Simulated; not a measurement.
# Lu2Sn2Au2, PBEsol: a self-consistent calculation at fixed positions

Program: an electronic-structure code (development build), plane waves with its own PAW datasets. The cell is a known structure type with other elements put in, at an estimated volume. It was generated, and needn't be a real material.

## Input

Lengths are in Å, energies in eV and positions fractional. Keys for the starting density, mixing and convergence are left out.

```yaml
crystal:
  lattice:
    - [2.275236, 3.940824, 0.0]
    - [-2.275236, 3.940824, 0.0]
    - [0.0, 0.0, 7.626066]
  atoms:
    - { symbol: Lu, position: [0.0, 0.0, 0.0] }
    - { symbol: Lu, position: [0.0, 0.0, 0.5] }
    - { symbol: Sn, position: [0.3333, 0.3334, 0.295] }
    - { symbol: Sn, position: [0.3334, 0.3333, 0.705] }
    - { symbol: Au, position: [0.6667, 0.6666, 0.222] }
    - { symbol: Au, position: [0.6666, 0.6667, 0.778] }
kpoints:
  mp_grid: { grid: [5, 5, 3], shift: [0.0, 0.0, 0.5] }
magnetization:
  spin_polarized: false
scf:
  occupations: { method: fermi_dirac, width: 0.0714 }
  lower_state_search: "off"
hamiltonian:
  pseudopotentials: { kind: paw }
  xc: pbesol
basis:
  ecutwfc: 420
```

## Result

- Free energy: -67140.7600 eV per cell, -11190.1267 eV per atom (its zero depends on the PAW datasets)
- Energy extrapolated to zero smearing: -67140.7473 eV per cell
- Valence electrons: 116
- k-points at the start of the run: 24
- Spin: not polarised

Electrons near each atom are the smooth valence density's integral over a sphere (radii in Å: Lu 1.40, Sn 1.40, Au 1.40). The spheres may overlap, only waves up to 11 Å⁻¹ are summed, and the values aren't ionic charges.

| Atom | Electrons |
|---|---|
| Lu 1 | 22.72 |
| Lu 2 | 22.86 |
| Sn 3 | 12.48 |
| Sn 4 | 12.48 |
| Au 5 | 17.96 |
| Au 6 | 17.96 |

Long-wave Fourier components of the smooth valence density, as the integral over the cell of the density times exp(-iG·r), in electrons:

| h k l | d, Å | Re | Im |
|---|---|---|---|
| 0 0 1 | 7.626 | -0.95 | 0.00 |
| 1 0 0 | 3.941 | 15.0 | 7.43 |
| 0 1 0 | 3.941 | 15.0 | 7.43 |
| 1 1 0 | 3.941 | 15.0 | -7.43 |
| 0 0 2 | 3.813 | -3.96 | 0.00 |
| 0 1 1 | 3.501 | 0.23 | 8.50 |
| 0 1 -1 | 3.501 | 0.23 | 8.48 |
| 1 0 1 | 3.501 | 0.23 | 8.48 |
| 1 0 -1 | 3.501 | 0.23 | 8.50 |
| 1 1 1 | 3.501 | 0.23 | -8.49 |
| 1 1 -1 | 3.501 | 0.23 | -8.49 |
| 0 1 2 | 2.740 | 48.7 | -6.39 |
| 0 1 -2 | 2.740 | 48.7 | -6.39 |
| 1 0 2 | 2.740 | 48.7 | -6.39 |

This state isn't known to be the ground state.
